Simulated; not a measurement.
# CsF3Ni, r2SCAN0: a self-consistent calculation at fixed positions

Program: an electronic-structure code (development build), plane waves with its own PAW datasets. The cell is a known structure type with other elements put in, then strained and with its atoms displaced. It was generated, and needn't be a real material.

## Input

Lengths are in Å, energies in eV and positions fractional. Keys for the starting density, mixing and convergence are left out.

```yaml
crystal:
  lattice:
    - [4.338553, -0.033335, -0.015605]
    - [-0.033335, 4.200883, -0.037526]
    - [-0.015605, -0.037526, 4.176604]
  atoms:
    - { symbol: Cs, position: [0.914123, 0.008745, 0.986913], spin: 0.0 }
    - { symbol: F, position: [0.066258, 0.492338, 0.483654], spin: 0.0 }
    - { symbol: F, position: [0.52485, 0.006916, 0.465527], spin: 0.0 }
    - { symbol: F, position: [0.501201, 0.446586, 0.025636], spin: 0.0 }
    - { symbol: Ni, position: [0.522957, 0.506525, 0.49237], spin: 2.0 }
kpoints:
  mp_grid: { grid: [3, 3, 3], shift: [0, 0, 0] }
magnetization:
  spin_polarized: true
scf:
  occupations: { method: fermi_dirac, width: 0.037 }
hamiltonian:
  pseudopotentials: { kind: paw }
  xc: r2scan0
basis:
  ecutwfc: 500
```

## Result

The hybrid ran on the mesh above. Its free energy and density were then corrected to a 4×4×4 mesh, by adding the change that an r2SCAN run showed between the two meshes.

- Free energy: -13961.2727 eV per cell, -2792.2545 eV per atom (its zero depends on the PAW datasets)
- Valence electrons: 48
- k-points at the start of the run: 14
- Spin: collinear
- Total spin moment of the cell: about 2.0 μB

Electrons near each atom are the smooth valence density's integral over a sphere (radii in Å: Cs 1.40, F 0.96, Ni 1.38). The spheres may overlap, only waves up to 11 Å⁻¹ are summed, and the values aren't ionic charges. The spin moments are the program's own, from other spheres that don't overlap.

| Atom | Electrons | Spin moment, μB |
|---|---|---|
| Cs 1 | 6.74 | 0.00 |
| F 2 | 6.75 | 0.05 |
| F 3 | 6.77 | 0.04 |
| F 4 | 6.78 | 0.05 |
| Ni 5 | 17.12 | 1.78 |

Long-wave Fourier components of the smooth valence density, as the integral over the cell of the density times exp(-iG·r), in electrons:

| h k l | d, Å | Re | Im |
|---|---|---|---|
| 1 0 0 | 4.338 | -17.4 | 3.24 |
| 0 1 0 | 4.200 | -16.0 | -2.30 |
| 0 0 1 | 4.176 | -16.2 | -3.33 |
| 1 -1 0 | 3.042 | 10.6 | 1.61 |
| 1 0 -1 | 3.020 | 10.7 | -1.34 |
| 1 0 1 | 2.997 | 10.5 | 3.47 |
| 1 1 0 | 2.994 | 10.4 | 3.83 |
| 0 1 -1 | 2.988 | 11.5 | -3.12 |
| 0 1 1 | 2.935 | 10.7 | -0.87 |
| 1 -1 1 | 2.468 | 3.02 | -1.83 |
| 1 1 -1 | 2.454 | 2.96 | 1.59 |
| 1 -1 -1 | 2.450 | 3.08 | -2.41 |
| 1 1 1 | 2.413 | 3.70 | 2.12 |
| 2 0 0 | 2.169 | 22.7 | -6.97 |

This state isn't known to be the ground state. The atoms' spin moments are those before the correction to the finer mesh.
